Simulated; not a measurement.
# Mn2Br6Cs2, PBEsol with spin-orbit coupling: a self-consistent calculation at fixed positions

Program: an electronic-structure code (development build), plane waves with its own PAW datasets. The cell is strained, with displaced atoms. It was generated, and needn't be a real material.

## Input

Lengths are in Å, energies in eV and positions fractional. Keys for the starting density, mixing and convergence are left out.

```yaml
crystal:
  lattice:
    - [3.870487, 6.76548, -0.009144]
    - [-3.866187, 6.762998, -0.095297]
    - [0.073724, -0.0516, 6.466428]
  atoms:
    - { symbol: Mn, position: [0.9997, 0.983524, 0.005724] }
    - { symbol: Mn, position: [0.021102, 0.992761, 0.504281] }
    - { symbol: Br, position: [0.170635, 0.137945, 0.255734] }
    - { symbol: Br, position: [0.830744, 0.304069, 0.74464] }
    - { symbol: Br, position: [0.71998, 0.14287, 0.211066] }
    - { symbol: Br, position: [0.818571, 0.847329, 0.740175] }
    - { symbol: Br, position: [0.18321, 0.671952, 0.231232] }
    - { symbol: Br, position: [0.298173, 0.843978, 0.709769] }
    - { symbol: Cs, position: [0.341095, 0.310767, 0.739397] }
    - { symbol: Cs, position: [0.644296, 0.699745, 0.283088] }
kpoints:
  mp_grid: { grid: [3, 3, 3], shift: [0.0, 0.5, 0.5] }
magnetization:
  noncollinear: true
  spin_orbit: true
scf:
  occupations: { method: fermi_dirac }
hamiltonian:
  pseudopotentials: { kind: paw_fr }
  xc: pbesol
basis:
  ecutwfc: 420
```

## Result

- Free energy: -35345.5071 eV per cell, -3534.5507 eV per atom (its zero depends on the PAW datasets)
- Energy extrapolated to zero smearing: -35345.2961 eV per cell
- Valence electrons: 90
- k-points at the start of the run: 14
- Spin: spinor wavefunctions, with every site's spin moment under 0.01 μB

Electrons near each atom are the smooth valence density's integral over a sphere (radii in Å: Mn 1.40, Br 1.40, Cs 1.40). The spheres may overlap, only waves up to 11 Å⁻¹ are summed, and the values aren't ionic charges.

| Atom | Electrons |
|---|---|
| Mn 1 | 14.25 |
| Mn 2 | 14.27 |
| Br 3 | 6.05 |
| Br 4 | 6.04 |
| Br 5 | 6.15 |
| Br 6 | 6.03 |
| Br 7 | 6.04 |
| Br 8 | 6.15 |
| Cs 9 | 6.67 |
| Cs 10 | 6.67 |

Long-wave Fourier components of the smooth valence density, as the integral over the cell of the density times exp(-iG·r), in electrons:

| h k l | d, Å | Re | Im |
|---|---|---|---|
| 1 1 0 | 6.764 | 29.5 | -0.14 |
| 1 0 0 | 6.718 | 27.1 | -2.00 |
| 0 1 0 | 6.712 | 32.1 | 2.49 |
| 0 0 1 | 6.465 | -2.00 | 0.04 |
| 0 1 -1 | 4.721 | -3.78 | -0.91 |
| 1 1 -1 | 4.710 | 4.12 | 6.34 |
| 1 0 1 | 4.686 | 1.61 | 2.47 |
| 1 1 1 | 4.637 | -1.51 | 4.54 |
| 1 0 -1 | 4.631 | 0.56 | 2.83 |
| 0 1 1 | 4.594 | 3.62 | -1.89 |
| 2 1 0 | 3.897 | 24.4 | -1.31 |
| 1 2 0 | 3.894 | 24.2 | 0.08 |
| 1 -1 0 | 3.868 | 24.0 | -0.95 |
| 2 2 0 | 3.382 | 12.2 | -0.45 |

A later search on this cell and these settings reached a state 447 meV per atom lower, so the state above isn't the ground state.
